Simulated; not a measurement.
# Cu2O4Ag2, PBE +U: a self-consistent calculation at fixed positions

Program: an electronic-structure code (development build), plane waves with its own PAW datasets. The cell is strained, with displaced atoms. It was generated, and needn't be a real material.

## Input

Lengths are in Å, energies in eV and positions fractional. Keys for the starting density, mixing and convergence are left out.

```yaml
crystal:
  lattice:
    - [1.534809, 2.594999, 0.083117]
    - [-1.486475, 2.567093, 0.132898]
    - [-0.203042, 0.508674, 12.480761]
  atoms:
    - { symbol: Cu, position: [0.86543, 0.05794, 0.994865], spin: 1.0 }
    - { symbol: Cu, position: [0.037248, 0.046338, 0.505214], spin: 1.0 }
    - { symbol: O, position: [0.263541, 0.29407, 0.100014], spin: 0.0 }
    - { symbol: O, position: [0.567191, 0.749835, 0.584132], spin: 0.0 }
    - { symbol: O, position: [0.312763, 0.310335, 0.410125], spin: 0.0 }
    - { symbol: O, position: [0.647215, 0.758572, 0.906427], spin: 0.0 }
    - { symbol: Ag, position: [0.416902, 0.38134, 0.243622], spin: 0.0 }
    - { symbol: Ag, position: [0.713365, 0.697344, 0.752885], spin: 0.0 }
kpoints:
  mp_grid: { grid: [7, 7, 2], shift: [0.0, 0.0, 0.0] }
magnetization:
  spin_polarized: true
scf:
  occupations: { method: fermi_dirac }
hamiltonian:
  pseudopotentials: { kind: paw }
  xc: pbe
  hubbard:
    projectors: all-electron-ortho-atomic
    sites: [{ species: Cu, l: d, u_eff: 4.75 }]
basis:
  ecutwfc: 420
```

## Result

- Free energy: -30689.1880 eV per cell, -3836.1485 eV per atom (its zero depends on the PAW datasets)
- Energy extrapolated to zero smearing: -30689.1103 eV per cell
- Valence electrons: 100
- k-points at the start of the run: 50
- Spin: collinear
- Total spin moment of the cell: about 2.9 μB

Electrons near each atom are the smooth valence density's integral over a sphere (radii in Å: Cu 1.40, O 0.95, Ag 1.40). The spheres may overlap, only waves up to 11 Å⁻¹ are summed, and the values aren't ionic charges. The spin moments are the program's own, from other spheres that don't overlap.

| Atom | Electrons | Spin moment, μB |
|---|---|---|
| Cu 1 | 18.91 | 0.64 |
| Cu 2 | 19.63 | 0.59 |
| O 3 | 5.56 | 0.41 |
| O 4 | 5.66 | 0.26 |
| O 5 | 5.58 | 0.35 |
| O 6 | 5.66 | 0.33 |
| Ag 7 | 18.20 | 0.07 |
| Ag 8 | 18.20 | 0.04 |

Long-wave Fourier components of the smooth valence density, as the integral over the cell of the density times exp(-iG·r), in electrons:

| h k l | d, Å | Re | Im |
|---|---|---|---|
| 0 0 1 | 12.443 | 0.68 | 0.84 |
| 0 0 2 | 6.222 | 10.2 | -0.73 |
| 0 0 3 | 4.148 | -4.47 | 3.25 |
| 0 0 4 | 3.111 | 42.6 | 1.29 |
| 1 0 0 | 2.628 | 1.82 | 9.51 |
| 0 1 0 | 2.582 | 11.3 | -5.17 |
| 1 0 1 | 2.578 | -25.8 | 19.9 |
| 1 1 0 | 2.574 | 6.01 | 2.54 |
| 1 0 -1 | 2.565 | 20.8 | 8.56 |
| 0 1 1 | 2.564 | -26.1 | 5.72 |
| 1 1 1 | 2.563 | 20.1 | 2.45 |
| 0 1 -1 | 2.493 | 25.1 | -7.80 |
| 0 0 5 | 2.489 | 2.58 | 5.87 |
| 1 1 -1 | 2.480 | -22.7 | 23.5 |

This state isn't known to be the ground state.
